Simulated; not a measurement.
# Pd4O4, r2SCAN: a self-consistent calculation at fixed positions

Program: an electronic-structure code (development build), plane waves with its own PAW datasets. The cell is strained, with displaced atoms. It was generated, and needn't be a real material.

## Input

Lengths are in Å, energies in eV and positions fractional. Keys for the starting density, mixing and convergence are left out.

```yaml
crystal:
  lattice:
    - [6.036198, 3.04154, -0.000282]
    - [0.006187, 6.070706, 0.011912]
    - [3.011146, 0.013417, 5.263956]
  atoms:
    - { symbol: Pd, position: [0.038754, 0.967488, 0.980853] }
    - { symbol: Pd, position: [0.041334, 0.529554, 0.939444] }
    - { symbol: Pd, position: [0.538212, 0.253727, 0.991565] }
    - { symbol: Pd, position: [0.527404, 0.746974, 0.971033] }
    - { symbol: O, position: [0.986759, 0.252821, 0.520637] }
    - { symbol: O, position: [0.99734, 0.796526, 0.476488] }
    - { symbol: O, position: [0.599723, 0.945268, 0.352679] }
    - { symbol: O, position: [0.543946, 0.508536, 0.467543] }
kpoints:
  mp_grid: { grid: [4, 4, 4], shift: [0.5, 0.5, 0.0] }
magnetization:
  spin_polarized: false
scf:
  occupations: { method: fermi_dirac }
  lower_state_search: "off"
hamiltonian:
  pseudopotentials: { kind: paw }
  xc: r2scan
basis:
  ecutwfc: 500
```

## Result

- Free energy: -30187.3849 eV per cell, -3773.4231 eV per atom (its zero depends on the PAW datasets)
- Energy extrapolated to zero smearing: -30186.9688 eV per cell
- Valence electrons: 96
- k-points at the start of the run: 32
- Spin: not polarised

Electrons near each atom are the smooth valence density's integral over a sphere (radii in Å: Pd 1.40, O 0.95). The spheres may overlap, only waves up to 11 Å⁻¹ are summed, and the values aren't ionic charges.

| Atom | Electrons |
|---|---|
| Pd 1 | 16.74 |
| Pd 2 | 16.73 |
| Pd 3 | 16.69 |
| Pd 4 | 16.71 |
| O 5 | 5.12 |
| O 6 | 5.12 |
| O 7 | 5.14 |
| O 8 | 5.12 |

Long-wave Fourier components of the smooth valence density, as the integral over the cell of the density times exp(-iG·r), in electrons:

| h k l | d, Å | Re | Im |
|---|---|---|---|
| 0 0 1 | 5.267 | 40.1 | 5.49 |
| 0 1 0 | 5.253 | 0.45 | 7.92 |
| 1 1 0 | 5.253 | 4.95 | 5.25 |
| 1 0 0 | 5.240 | 0.91 | 3.93 |
| 1 0 1 | 5.231 | -0.15 | 3.23 |
| 1 1 1 | 4.300 | 2.06 | 5.64 |
| 0 1 -1 | 4.281 | 1.30 | 10.7 |
| 0 1 1 | 3.333 | 0.60 | -2.29 |
| 1 1 -1 | 3.324 | -1.40 | 5.66 |
| 2 1 1 | 3.314 | -4.11 | 1.31 |
| 1 -1 1 | 3.306 | -4.17 | -8.24 |
| 1 0 -1 | 3.038 | -6.45 | -10.4 |
| 1 2 0 | 3.035 | 27.3 | -6.35 |
| 1 0 2 | 3.032 | 1.44 | 0.84 |

This state isn't known to be the ground state.
